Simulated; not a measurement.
# Au2In4Y2Sb2Pt2, r2SCAN: a self-consistent calculation at fixed positions

Program: an electronic-structure code (development build), plane waves with its own PAW datasets. The cell is a stack of two films. It was generated, and needn't be a real material.

## Input

Lengths are in Å, energies in eV and positions fractional. Keys for the starting density, mixing and convergence are left out.

```yaml
crystal:
  lattice:
    - [4.551596, -0.013406, -0.055227]
    - [2.264188, 4.067717, -0.021628]
    - [-0.186072, 0.023286, 15.588253]
  atoms:
    - { symbol: Au, position: [0.837177, 0.191749, 0.120744] }
    - { symbol: Au, position: [0.211473, 0.489021, 0.366414] }
    - { symbol: In, position: [0.17992, 0.512128, 0.181216] }
    - { symbol: In, position: [0.527667, 0.831981, 0.415689] }
    - { symbol: In, position: [0.529277, 0.834843, 0.059023] }
    - { symbol: In, position: [0.826531, 0.201103, 0.305885] }
    - { symbol: "Y", position: [0.917613, 0.531119, 0.585671] }
    - { symbol: "Y", position: [0.243057, 0.863384, 0.83492] }
    - { symbol: Sb, position: [0.564961, 0.209396, 0.71419] }
    - { symbol: Sb, position: [0.897284, 0.540538, 0.952905] }
    - { symbol: Pt, position: [0.552523, 0.204454, 0.526096] }
    - { symbol: Pt, position: [0.893173, 0.561536, 0.771377] }
kpoints:
  mp_grid: { grid: [5, 5, 2], shift: [0.5, 0.0, 0.5] }
magnetization:
  spin_polarized: false
scf:
  occupations: { method: fermi_dirac }
  lower_state_search: "off"
hamiltonian:
  pseudopotentials: { kind: paw }
  xc: r2scan
basis:
  ecutwfc: 500
```

## Result

- Free energy: -94571.0341 eV per cell, -7880.9195 eV per atom (its zero depends on the PAW datasets)
- Energy extrapolated to zero smearing: -94570.9776 eV per cell
- Valence electrons: 178
- k-points at the start of the run: 25
- Spin: not polarised

Electrons near each atom are the smooth valence density's integral over a sphere (radii in Å: Au 1.40, In 1.40, Y 1.40, Sb 1.40, Pt 1.40). The spheres may overlap, only waves up to 11 Å⁻¹ are summed, and the values aren't ionic charges.

| Atom | Electrons |
|---|---|
| Au 1 | 17.96 |
| Au 2 | 18.02 |
| In 3 | 11.45 |
| In 4 | 11.66 |
| In 5 | 11.72 |
| In 6 | 11.48 |
| Y 7 | 8.90 |
| Y 8 | 8.91 |
| Sb 9 | 13.18 |
| Sb 10 | 13.41 |
| Pt 11 | 17.15 |
| Pt 12 | 17.19 |

Long-wave Fourier components of the smooth valence density, as its integral over the cell times exp(-iG·r), in electrons:

| h k l | d, Å | Re | Im |
|---|---|---|---|
| 0 0 1 | 15.585 | -5.11 | -7.62 |
| 0 0 2 | 7.792 | -4.41 | 1.62 |
| 0 0 3 | 5.195 | -5.20 | -31.9 |
| 0 1 0 | 4.074 | -25.4 | -15.6 |
| 1 0 0 | 3.983 | 3.63 | 21.6 |
| 1 1 0 | 3.963 | -18.3 | 13.8 |
| 0 1 1 | 3.945 | -8.46 | 11.6 |
| 0 1 -1 | 3.939 | 9.99 | 17.4 |
| 0 0 4 | 3.896 | -6.32 | -13.7 |
| 1 0 -1 | 3.880 | 33.2 | 10.5 |
| 1 1 -1 | 3.859 | -1.56 | -7.76 |
| 1 0 1 | 3.838 | 10.6 | 4.82 |
| 1 1 1 | 3.823 | 9.44 | -46.0 |
| 0 1 2 | 3.615 | -11.5 | -3.25 |

This state isn't known to be the ground state.
